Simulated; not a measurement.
# Cd4P6Br2, r2SCAN: a self-consistent calculation at fixed positions

Program: an electronic-structure code (development build), plane waves with its own PAW datasets. The cell is strained, with displaced atoms. It was generated, and needn't be a real material.

## Input

Lengths are in Å, energies in eV and positions fractional. Keys for the starting density, mixing and convergence are left out.

```yaml
crystal:
  lattice:
    - [4.010475, 4.564215, -0.008279]
    - [3.919967, -4.483776, 0.027642]
    - [1.304886, 0.042715, -7.436116]
  atoms:
    - { symbol: Cd, position: [0.142796, 0.853833, 0.992474] }
    - { symbol: Cd, position: [0.839737, 0.151847, 0.510334] }
    - { symbol: Cd, position: [0.660841, 0.352013, 0.916556] }
    - { symbol: Cd, position: [0.349811, 0.651586, 0.416009] }
    - { symbol: P, position: [0.164859, 0.078803, 0.682527] }
    - { symbol: P, position: [0.096538, 0.162207, 0.188418] }
    - { symbol: P, position: [0.034568, 0.457012, 0.996976] }
    - { symbol: P, position: [0.469142, 0.046773, 0.495927] }
    - { symbol: P, position: [0.41911, 0.338124, 0.190928] }
    - { symbol: P, position: [0.339892, 0.4149, 0.706891] }
    - { symbol: Br, position: [0.631666, 0.868617, 0.933465] }
    - { symbol: Br, position: [0.855341, 0.621648, 0.428745] }
kpoints:
  mp_grid: { grid: [3, 3, 3], shift: [0.5, 0.0, 0.5] }
magnetization:
  spin_polarized: false
scf:
  occupations: { method: fermi_dirac }
  lower_state_search: "off"
hamiltonian:
  pseudopotentials: { kind: paw }
  xc: r2scan
basis:
  ecutwfc: 500
```

## Result

- Free energy: -43215.4197 eV per cell, -3601.2850 eV per atom (its zero depends on the PAW datasets)
- Energy extrapolated to zero smearing: -43215.4187 eV per cell
- Valence electrons: 124
- k-points at the start of the run: 14
- Spin: not polarised

Electrons near each atom are the smooth valence density's integral over a sphere (radii in Å: Cd 1.40, P 1.39, Br 1.40). The spheres may overlap, only waves up to 11 Å⁻¹ are summed, and the values aren't ionic charges.

| Atom | Electrons |
|---|---|
| Cd 1 | 18.87 |
| Cd 2 | 18.87 |
| Cd 3 | 18.87 |
| Cd 4 | 18.77 |
| P 5 | 4.77 |
| P 6 | 4.80 |
| P 7 | 4.61 |
| P 8 | 4.66 |
| P 9 | 4.64 |
| P 10 | 4.52 |
| Br 11 | 6.10 |
| Br 12 | 6.10 |

Long-wave Fourier components of the smooth valence density, as its integral over the cell times exp(-iG·r), in electrons:

| h k l | d, Å | Re | Im |
|---|---|---|---|
| 0 0 1 | 7.439 | 0.39 | 1.89 |
| 1 0 0 | 5.968 | 0.00 | -1.77 |
| 0 1 0 | 5.860 | -0.11 | -4.45 |
| 1 0 1 | 4.997 | -9.28 | -3.88 |
| 0 1 1 | 4.905 | 11.5 | 6.57 |
| 1 -1 0 | 4.523 | -14.9 | -0.95 |
| 1 0 -1 | 4.375 | 14.3 | -1.92 |
| 0 1 -1 | 4.351 | -11.5 | -0.72 |
| 1 1 0 | 3.907 | 48.4 | -0.67 |
| 1 -1 1 | 3.879 | 12.4 | -45.2 |
| 1 -1 -1 | 3.851 | -9.05 | -43.2 |
| 1 1 1 | 3.730 | -0.02 | 0.97 |
| 0 0 2 | 3.720 | 47.9 | 25.4 |
| 1 0 2 | 3.368 | 3.08 | -6.22 |

This state isn't known to be the ground state.
